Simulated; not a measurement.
# F4Cr, HSE06: a self-consistent calculation at fixed positions

Program: an electronic-structure code (development build), plane waves with its own PAW datasets. The system is an isolated atom, molecule or cluster in a periodic box.

## Input

Lengths are in Å, energies in eV and positions fractional. Keys for the starting density, mixing and convergence are left out.

```yaml
crystal:
  lattice:
    - [9.246933, 0.0, 0.0]
    - [0.0, 8.828202, 0.0]
    - [0.0, 0.0, 10.589469]
  atoms:
    - { symbol: F, position: [0.615183025, 0.526931463, 0.511442323] }
    - { symbol: Cr, position: [0.443217798, 0.590436868, 0.496417176] }
    - { symbol: F, position: [0.452385582, 0.578191847, 0.33602975] }
    - { symbol: F, position: [0.443751489, 0.59693077, 0.66397025] }
    - { symbol: F, position: [0.384816975, 0.40306923, 0.511813371] }
kpoints:
  mp_grid: { grid: [1, 1, 1], shift: [0, 0, 0] }
magnetization:
  spin_polarized: false
scf:
  occupations: { method: gaussian, width: 0.168 }
hamiltonian:
  pseudopotentials: { kind: paw }
  xc: hse06
basis:
  ecutwfc: 420
```

## Result

- Free energy: -6606.2944 eV per cell, -1321.2589 eV per atom (its zero depends on the PAW datasets)
- Valence electrons: 42
- k-points at the start of the run: 1
- Spin: not polarised

Electrons near each atom are the smooth valence density's integral over a sphere (radii in Å: F 0.96, Cr 1.40). The spheres may overlap, only waves up to 11 Å⁻¹ are summed, and the values aren't ionic charges.

| Atom | Electrons |
|---|---|
| F 1 | 6.74 |
| Cr 2 | 15.40 |
| F 3 | 6.73 |
| F 4 | 6.70 |
| F 5 | 6.71 |

Long-wave Fourier components of the smooth valence density, as its integral over the cell times exp(-iG·r), in electrons:

| h k l | d, Å | Re | Im |
|---|---|---|---|
| 0 0 1 | 10.589 | -34.0 | 0.80 |
| 1 0 0 | 9.247 | -35.5 | -8.81 |
| 0 1 0 | 8.828 | -35.1 | 11.1 |
| 1 0 1 | 6.965 | 28.4 | 5.99 |
| 1 0 -1 | 6.965 | 28.0 | 6.85 |
| 0 1 1 | 6.781 | 28.2 | -7.60 |
| 0 1 -1 | 6.781 | 28.7 | -6.92 |
| 1 1 0 | 6.385 | 30.7 | -4.15 |
| 1 -1 0 | 6.385 | 28.4 | 17.0 |
| 1 1 1 | 5.468 | -23.4 | 2.72 |
| 1 1 -1 | 5.468 | -23.8 | 2.49 |
| 1 -1 1 | 5.468 | -23.9 | -11.6 |
| 1 -1 -1 | 5.468 | -23.3 | -11.6 |
| 0 0 2 | 5.295 | 18.2 | -1.45 |

A later search on this cell and these settings reached a state 32 meV per atom lower, so the state above isn't the ground state.
